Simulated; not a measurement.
# Na2O6Fe4, r2SCAN: a self-consistent calculation at fixed positions

Program: an electronic-structure code (development build), plane waves with its own PAW datasets. The cell matches entry 1529899 of the Crystallography Open Database, at 0.985 times its volume per atom.

## Input

Lengths are in Å, energies in eV and positions fractional. Keys for the starting density, mixing and convergence are left out.

```yaml
crystal:
  lattice:
    - [1.51594506, 2.62569446, 0.0]
    - [4.54783518, -2.62569446, 0.0]
    - [0.0, 0.0, 7.73942939]
  atoms:
    - { symbol: Na, position: [0.0, 0.0, 0.5] }
    - { symbol: Na, position: [0.5, 0.5, 0.5] }
    - { symbol: O, position: [0.0, 0.33333, 0.665] }
    - { symbol: O, position: [0.5, 0.83333, 0.665] }
    - { symbol: O, position: [0.0, 0.66667, 0.335] }
    - { symbol: O, position: [0.5, 0.16667, 0.335] }
    - { symbol: O, position: [0.0, 0.0, 0.0] }
    - { symbol: O, position: [0.5, 0.5, 0.0] }
    - { symbol: Fe, position: [0.0, 0.33333, 0.1647] }
    - { symbol: Fe, position: [0.5, 0.83333, 0.1647] }
    - { symbol: Fe, position: [0.0, 0.66667, 0.8353] }
    - { symbol: Fe, position: [0.5, 0.16667, 0.8353] }
kpoints:
  mp_grid: { grid: [6, 4, 3], shift: [0.5, 0.0, 0.0] }
magnetization:
  spin_polarized: true
scf:
  occupations: { method: fermi_dirac }
hamiltonian:
  pseudopotentials: { kind: paw }
  xc: r2scan
basis:
  ecutwfc: 500
```

## Result

- Free energy: -24333.4165 eV per cell, -2027.7847 eV per atom (its zero depends on the PAW datasets)
- Energy extrapolated to zero smearing: -24333.3494 eV per cell
- Valence electrons: 118
- k-points at the start of the run: 36 (the crystal's symmetry wasn't imposed)
- Spin: collinear
- Total spin moment of the cell: about -18.0 μB

Electrons near each atom are the smooth valence density's integral over a sphere (radii in Å: Na 1.40, O 0.95, Fe 1.40). The spheres may overlap, only waves up to 11 Å⁻¹ are summed, and the values aren't ionic charges. The spin moments are the program's own, from other spheres that don't overlap.

| Atom | Electrons | Spin moment, μB |
|---|---|---|
| Na 1 | 8.97 | -0.01 |
| Na 2 | 8.97 | -0.01 |
| O 3 | 5.65 | -0.40 |
| O 4 | 5.65 | -0.40 |
| O 5 | 5.65 | -0.40 |
| O 6 | 5.65 | -0.40 |
| O 7 | 5.74 | -0.32 |
| O 8 | 5.74 | -0.32 |
| Fe 9 | 15.26 | -3.75 |
| Fe 10 | 15.26 | -3.75 |
| Fe 11 | 15.26 | -3.75 |
| Fe 12 | 15.26 | -3.75 |

Long-wave Fourier components of the smooth valence density, as its integral over the cell times exp(-iG·r), in electrons:

| h k l | d, Å | Re | Im |
|---|---|---|---|
| 0 0 1 | 7.739 | 13.1 | 0.00 |
| 0 0 2 | 3.870 | -9.28 | 0.00 |
| 1 -1 0 | 2.626 | -8.20 | 0.00 |
| 0 2 0 | 2.626 | -8.20 | 0.00 |
| 1 1 0 | 2.626 | -8.20 | 0.00 |
| 0 0 3 | 2.580 | -29.4 | 0.00 |
| 1 -1 1 | 2.486 | 7.40 | 0.00 |
| 1 -1 -1 | 2.486 | -29.0 | 0.00 |
| 0 2 1 | 2.486 | 7.39 | 0.00 |
| 0 2 -1 | 2.486 | -29.0 | 0.00 |
| 1 1 1 | 2.486 | -29.0 | 0.00 |
| 1 1 -1 | 2.486 | 7.40 | 0.00 |
| 1 -1 2 | 2.173 | 67.8 | 0.00 |
| 1 -1 -2 | 2.173 | -7.76 | 0.00 |

This state isn't known to be the ground state.
